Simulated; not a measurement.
# CsZn4As3, PBE: a self-consistent calculation at fixed positions

Program: an electronic-structure code (development build), plane waves with its own PAW datasets. The cell is strained, with displaced atoms. It was generated, and needn't be a real material.

## Input

Lengths are in Å, energies in eV and positions fractional. Keys for the starting density, mixing and convergence are left out.

```yaml
crystal:
  lattice:
    - [4.20453, -0.0273, -0.003166]
    - [-0.0273, 4.184241, -0.03123]
    - [-0.008009, -0.078999, 10.640679]
  atoms:
    - { symbol: Cs, position: [0.010436, 0.982612, 0.504364] }
    - { symbol: Zn, position: [0.983068, 0.511327, 0.142679] }
    - { symbol: Zn, position: [0.524772, 0.016218, 0.173212] }
    - { symbol: Zn, position: [0.988543, 0.529006, 0.836364] }
    - { symbol: Zn, position: [0.509933, 0.982137, 0.83374] }
    - { symbol: As, position: [0.485359, 0.517129, 0.283345] }
    - { symbol: As, position: [0.510603, 0.548739, 0.712689] }
    - { symbol: As, position: [0.98157, 0.021252, 0.995797] }
kpoints:
  mp_grid: { grid: [4, 4, 2], shift: [0.5, 0.0, 0.5] }
magnetization:
  spin_polarized: false
scf:
  occupations: { method: fermi_dirac, width: 0.0357 }
  lower_state_search: "off"
hamiltonian:
  pseudopotentials: { kind: paw }
  xc: pbe
basis:
  ecutwfc: 420
```

## Result

- Free energy: -33517.1641 eV per cell, -4189.6455 eV per atom (its zero depends on the PAW datasets)
- Energy extrapolated to zero smearing: -33517.1641 eV per cell
- Valence electrons: 102
- k-points at the start of the run: 16
- Spin: not polarised

Electrons near each atom are the smooth valence density's integral over a sphere (radii in Å: Cs 1.40, Zn 1.40, As 1.40). The spheres may overlap, only waves up to 11 Å⁻¹ are summed, and the values aren't ionic charges.

| Atom | Electrons |
|---|---|
| Cs 1 | 6.70 |
| Zn 2 | 11.25 |
| Zn 3 | 11.29 |
| Zn 4 | 11.28 |
| Zn 5 | 11.38 |
| As 6 | 14.20 |
| As 7 | 14.30 |
| As 8 | 14.18 |

Long-wave Fourier components of the smooth valence density, as its integral over the cell times exp(-iG·r), in electrons:

| h k l | d, Å | Re | Im |
|---|---|---|---|
| 0 0 1 | 10.640 | 24.4 | 1.15 |
| 0 0 2 | 5.320 | -22.9 | -0.70 |
| 1 0 0 | 4.204 | -7.25 | 4.64 |
| 0 1 0 | 4.184 | -6.73 | 6.46 |
| 0 1 -1 | 3.913 | 15.4 | -1.92 |
| 1 0 -1 | 3.912 | 14.8 | 2.37 |
| 1 0 1 | 3.908 | 13.1 | 4.96 |
| 0 1 1 | 3.874 | 5.61 | -1.57 |
| 0 0 3 | 3.547 | -14.5 | -0.55 |
| 0 1 -2 | 3.313 | 31.1 | -7.84 |
| 1 0 -2 | 3.301 | 35.1 | 0.10 |
| 1 0 2 | 3.296 | 38.3 | -0.70 |
| 0 1 2 | 3.265 | 28.1 | -3.86 |
| 1 -1 0 | 2.985 | -0.65 | 4.72 |

This state isn't known to be the ground state.
